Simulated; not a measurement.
# S2O4Sm4, PBE: a self-consistent calculation at fixed positions

Program: an electronic-structure code (development build), plane waves with its own PAW datasets. The cell is strained, with displaced atoms. It was generated, and needn't be a real material.

## Input

Lengths are in Å, energies in eV and positions fractional. Keys for the starting density, mixing and convergence are left out.

```yaml
crystal:
  lattice:
    - [5.838266, 3.376133, 0.025067]
    - [-1.948408, 3.380151, 0.016691]
    - [1.952154, 3.415564, 6.755113]
  atoms:
    - { symbol: S, position: [0.993697, 0.05043, 0.000455] }
    - { symbol: S, position: [0.512446, 0.56699, 0.959321] }
    - { symbol: O, position: [0.356483, 0.683176, 0.630499] }
    - { symbol: O, position: [0.871108, 0.189673, 0.650286] }
    - { symbol: O, position: [0.193131, 0.857758, 0.337476] }
    - { symbol: O, position: [0.653248, 0.292478, 0.362199] }
    - { symbol: Sm, position: [0.004421, 0.327406, 0.299652] }
    - { symbol: Sm, position: [0.537056, 0.805085, 0.274223] }
    - { symbol: Sm, position: [0.437327, 0.084558, 0.731054] }
    - { symbol: Sm, position: [0.970872, 0.638247, 0.693582] }
kpoints:
  mp_grid: { grid: [3, 5, 3], shift: [0.0, 0.0, 0.5] }
magnetization:
  spin_polarized: false
scf:
  occupations: { method: fermi_dirac }
  lower_state_search: "off"
hamiltonian:
  pseudopotentials: { kind: paw }
  xc: pbe
basis:
  ecutwfc: 420
```

## Result

- Free energy: -37052.3061 eV per cell, -3705.2306 eV per atom (its zero depends on the PAW datasets)
- Energy extrapolated to zero smearing: -37050.9214 eV per cell
- Valence electrons: 100
- k-points at the start of the run: 23
- Spin: not polarised

Electrons near each atom are the smooth valence density's integral over a sphere (radii in Å: S 1.32, O 0.95, Sm 1.40). The spheres may overlap, only waves up to 11 Å⁻¹ are summed, and the values aren't ionic charges.

| Atom | Electrons |
|---|---|
| S 1 | 5.37 |
| S 2 | 5.41 |
| O 3 | 5.69 |
| O 4 | 5.72 |
| O 5 | 5.67 |
| O 6 | 5.69 |
| Sm 7 | 13.79 |
| Sm 8 | 13.82 |
| Sm 9 | 13.86 |
| Sm 10 | 13.94 |

Long-wave Fourier components of the smooth valence density, as its integral over the cell times exp(-iG·r), in electrons:

| h k l | d, Å | Re | Im |
|---|---|---|---|
| 0 0 1 | 6.734 | -16.4 | 0.78 |
| 1 0 1 | 6.048 | 0.47 | 0.68 |
| 1 0 0 | 6.012 | 0.29 | -0.41 |
| 0 1 1 | 3.756 | 0.38 | 1.42 |
| 1 0 2 | 3.750 | 1.30 | -3.29 |
| 0 1 0 | 3.739 | 2.73 | 2.64 |
| 1 0 -1 | 3.724 | -6.17 | -0.10 |
| 1 1 1 | 3.379 | -19.8 | -5.60 |
| 1 -1 0 | 3.375 | -19.8 | 5.18 |
| 2 0 1 | 3.372 | -26.3 | -1.08 |
| 0 0 2 | 3.367 | -32.4 | 1.22 |
| 1 1 2 | 3.034 | 30.4 | 10.3 |
| 2 0 2 | 3.024 | 1.25 | -5.52 |
| 1 -1 -1 | 3.022 | -3.24 | 3.57 |

This state isn't known to be the ground state.
